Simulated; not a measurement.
# Mn2, r2SCAN: a self-consistent calculation at fixed positions

Program: an electronic-structure code (development build), plane waves with its own PAW datasets. The cell is strained, with displaced atoms. It was generated, and needn't be a real material.

## Input

Lengths are in Å, energies in eV and positions fractional. Keys for the starting density, mixing and convergence are left out.

```yaml
crystal:
  lattice:
    - [-0.010714, 3.087229, 3.130038]
    - [1.577139, -1.578709, 1.594757]
    - [1.531628, 1.550597, -1.577359]
  atoms:
    - { symbol: Mn, position: [0.009963, 0.006145, 0.013041], spin: 4.5 }
    - { symbol: Mn, position: [0.49052, 0.514902, 0.515874], spin: -4.5 }
kpoints:
  mp_grid: { grid: [4, 7, 7], shift: [0.0, 0.5, 0.0] }
magnetization:
  spin_polarized: true
scf:
  occupations: { method: gaussian, width: 0.0101 }
hamiltonian:
  pseudopotentials: { kind: paw }
  xc: r2scan
basis:
  ecutwfc: 500
```

## Result

- Free energy: -7807.6883 eV per cell, -3903.8442 eV per atom (its zero depends on the PAW datasets)
- Energy extrapolated to zero smearing: -7807.6883 eV per cell
- Valence electrons: 30
- k-points at the start of the run: 99
- Spin: collinear
- Total spin moment of the cell: about 0.0 μB

Electrons near each atom are the smooth valence density's integral over a sphere (radii in Å: Mn 1.40). The spheres may overlap, only waves up to 11 Å⁻¹ are summed, and the values aren't ionic charges. The spin moments are the program's own, from other spheres that don't overlap.

| Atom | Electrons | Spin moment, μB |
|---|---|---|
| Mn 1 | 14.27 | 3.76 |
| Mn 2 | 14.27 | -3.77 |

Long-wave Fourier components of the smooth valence density, as its integral over the cell times exp(-iG·r), in electrons:

| h k l | d, Å | Re | Im |
|---|---|---|---|
| 1 0 0 | 4.396 | 0.00 | -1.52 |
| 0 1 0 | 2.574 | 0.04 | 0.51 |
| 0 0 1 | 2.525 | 0.01 | 0.16 |
| 0 1 -1 | 2.227 | 16.6 | 0.41 |
| 1 1 0 | 2.225 | 16.5 | -1.12 |
| 1 -1 0 | 2.218 | 16.4 | 1.06 |
| 1 0 -1 | 2.201 | 16.2 | 1.45 |
| 2 0 0 | 2.198 | 16.2 | -0.05 |
| 1 0 1 | 2.178 | 16.1 | -1.49 |
| 1 1 -1 | 1.998 | 0.01 | -0.65 |
| 1 -1 1 | 1.976 | -0.03 | -1.19 |
| 2 1 0 | 1.675 | -0.08 | -1.16 |
| 2 -1 0 | 1.668 | 0.12 | -1.82 |
| 2 0 -1 | 1.668 | 0.14 | -1.58 |

This state isn't known to be the ground state.
